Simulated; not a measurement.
# W3In6, PBE: a self-consistent calculation at fixed positions

Program: an electronic-structure code (development build), plane waves with its own PAW datasets. The cell is a known structure type with other elements put in, then strained and with its atoms displaced. It was generated, and needn't be a real material.

## Input

Lengths are in Å, energies in eV and positions fractional. Keys for the starting density, mixing and convergence are left out.

```yaml
crystal:
  lattice:
    - [5.230133, -0.041208, 0.002088]
    - [-2.650754, 4.573762, -0.033193]
    - [0.002908, -0.05171, 7.261452]
  atoms:
    - { symbol: W, position: [0.48352, 0.467486, 0.156911] }
    - { symbol: W, position: [0.950085, 0.495202, 0.83212] }
    - { symbol: W, position: [0.50779, 0.014037, 0.487226] }
    - { symbol: In, position: [0.879987, 0.141385, 0.208564] }
    - { symbol: In, position: [0.719765, 0.898476, 0.840692] }
    - { symbol: In, position: [0.829206, 0.681575, 0.484063] }
    - { symbol: In, position: [0.176343, 0.881853, 0.151084] }
    - { symbol: In, position: [0.354536, 0.166048, 0.852831] }
    - { symbol: In, position: [0.09615, 0.327261, 0.507674] }
kpoints:
  mp_grid: { grid: [4, 4, 3], shift: [0.0, 0.5, 0.5] }
magnetization:
  spin_polarized: false
scf:
  occupations: { method: fermi_dirac }
  lower_state_search: "off"
hamiltonian:
  pseudopotentials: { kind: paw }
  xc: pbe
basis:
  ecutwfc: 420
```

## Result

- Free energy: -64731.7527 eV per cell, -7192.4170 eV per atom (its zero depends on the PAW datasets)
- Energy extrapolated to zero smearing: -64731.6523 eV per cell
- Valence electrons: 120
- k-points at the start of the run: 24
- Spin: not polarised

Electrons near each atom are the smooth valence density's integral over a sphere (radii in Å: W 1.40, In 1.40). The spheres may overlap, only waves up to 11 Å⁻¹ are summed, and the values aren't ionic charges.

| Atom | Electrons |
|---|---|
| W 1 | 12.30 |
| W 2 | 12.26 |
| W 3 | 12.28 |
| In 4 | 11.97 |
| In 5 | 11.69 |
| In 6 | 11.70 |
| In 7 | 11.89 |
| In 8 | 11.88 |
| In 9 | 11.87 |

Long-wave Fourier components of the smooth valence density, as its integral over the cell times exp(-iG·r), in electrons:

| h k l | d, Å | Re | Im |
|---|---|---|---|
| 0 0 1 | 7.261 | 0.46 | -2.77 |
| 1 -1 0 | 4.566 | 1.76 | -2.36 |
| 0 1 0 | 4.552 | 7.66 | -6.82 |
| 1 0 0 | 4.504 | 5.87 | 5.53 |
| 0 1 -1 | 3.882 | 1.59 | 1.65 |
| 1 -1 1 | 3.879 | 7.87 | -13.2 |
| 1 -1 -1 | 3.852 | 4.24 | -0.20 |
| 1 0 -1 | 3.839 | 1.11 | -5.51 |
| 0 1 1 | 3.833 | 1.00 | -2.91 |
| 1 0 1 | 3.817 | -8.08 | -4.65 |
| 0 0 2 | 3.631 | 1.56 | 5.52 |
| 0 1 -2 | 2.858 | -3.51 | 0.70 |
| 1 -1 2 | 2.852 | -1.51 | -7.13 |
| 1 0 -2 | 2.836 | 6.88 | -1.62 |

This state isn't known to be the ground state.
